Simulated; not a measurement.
# Cl6Cu4Cs2, a composed functional: a self-consistent calculation at fixed positions

Program: an electronic-structure code (development build), plane waves with its own PAW datasets. The cell is strained, with displaced atoms. It was generated, and needn't be a real material.

## Input

Lengths are in Å, energies in eV and positions fractional. Keys for the starting density, mixing and convergence are left out.

```yaml
crystal:
  lattice:
    - [4.852185, 6.130465, 0.007]
    - [4.874378, -6.148193, 0.012132]
    - [-0.01131, 0.002424, -5.785359]
  atoms:
    - { symbol: Cl, position: [0.618745, 0.823953, 0.762795] }
    - { symbol: Cl, position: [0.381632, 0.177657, 0.254457] }
    - { symbol: Cl, position: [0.828408, 0.618149, 0.239772] }
    - { symbol: Cl, position: [0.193986, 0.39046, 0.742325] }
    - { symbol: Cu, position: [0.84159, 0.844268, 0.991456] }
    - { symbol: Cu, position: [0.170774, 0.161783, 0.493991] }
    - { symbol: Cu, position: [0.158387, 0.161943, 0.015097] }
    - { symbol: Cu, position: [0.852336, 0.830046, 0.495548] }
    - { symbol: Cs, position: [0.676009, 0.328154, 0.760548] }
    - { symbol: Cs, position: [0.320318, 0.68932, 0.244886] }
    - { symbol: Cl, position: [0.127069, 0.874704, 0.746346] }
    - { symbol: Cl, position: [0.867533, 0.113359, 0.25146] }
kpoints:
  mp_grid: { grid: [3, 3, 3], shift: [0.0, 0.0, 0.5] }
magnetization:
  spin_polarized: false
scf:
  occupations: { method: fermi_dirac }
  lower_state_search: "off"
hamiltonian:
  pseudopotentials: { kind: paw }
  xc: { exchange: rpw86, correlation: pbe }
basis:
  ecutwfc: 420
```

## Result

- Free energy: -44646.9026 eV per cell, -3720.5752 eV per atom (its zero depends on the PAW datasets)
- Energy extrapolated to zero smearing: -44646.9025 eV per cell
- Valence electrons: 136
- k-points at the start of the run: 14
- Spin: not polarised

Electrons near each atom are the smooth valence density's integral over a sphere (radii in Å: Cl 1.28, Cu 1.40, Cs 1.40). The spheres may overlap, only waves up to 11 Å⁻¹ are summed, and the values aren't ionic charges.

| Atom | Electrons |
|---|---|
| Cl 1 | 6.29 |
| Cl 2 | 6.34 |
| Cl 3 | 6.30 |
| Cl 4 | 6.25 |
| Cu 5 | 18.58 |
| Cu 6 | 18.58 |
| Cu 7 | 18.44 |
| Cu 8 | 18.46 |
| Cs 9 | 6.64 |
| Cs 10 | 6.67 |
| Cl 11 | 6.19 |
| Cl 12 | 6.18 |

Long-wave Fourier components of the smooth valence density, as its integral over the cell times exp(-iG·r), in electrons:

| h k l | d, Å | Re | Im |
|---|---|---|---|
| 0 1 0 | 7.638 | 37.0 | 1.03 |
| 1 0 0 | 7.611 | 37.3 | -1.69 |
| 1 -1 0 | 6.139 | 68.9 | -3.43 |
| 0 0 1 | 5.785 | 0.76 | -1.88 |
| 1 1 0 | 4.863 | -27.3 | 2.13 |
| 0 1 -1 | 4.620 | 3.26 | 1.80 |
| 1 0 -1 | 4.611 | 1.37 | 4.12 |
| 0 1 1 | 4.604 | -1.37 | -1.89 |
| 1 0 1 | 4.600 | -2.05 | 0.87 |
| 1 -1 1 | 4.212 | -1.73 | 2.70 |
| 1 -1 -1 | 4.209 | 1.50 | 4.82 |
| 0 2 0 | 3.819 | -38.1 | 0.38 |
| 2 0 0 | 3.805 | -37.4 | 2.62 |
| 1 -2 0 | 3.777 | 35.2 | 0.41 |

This state isn't known to be the ground state.
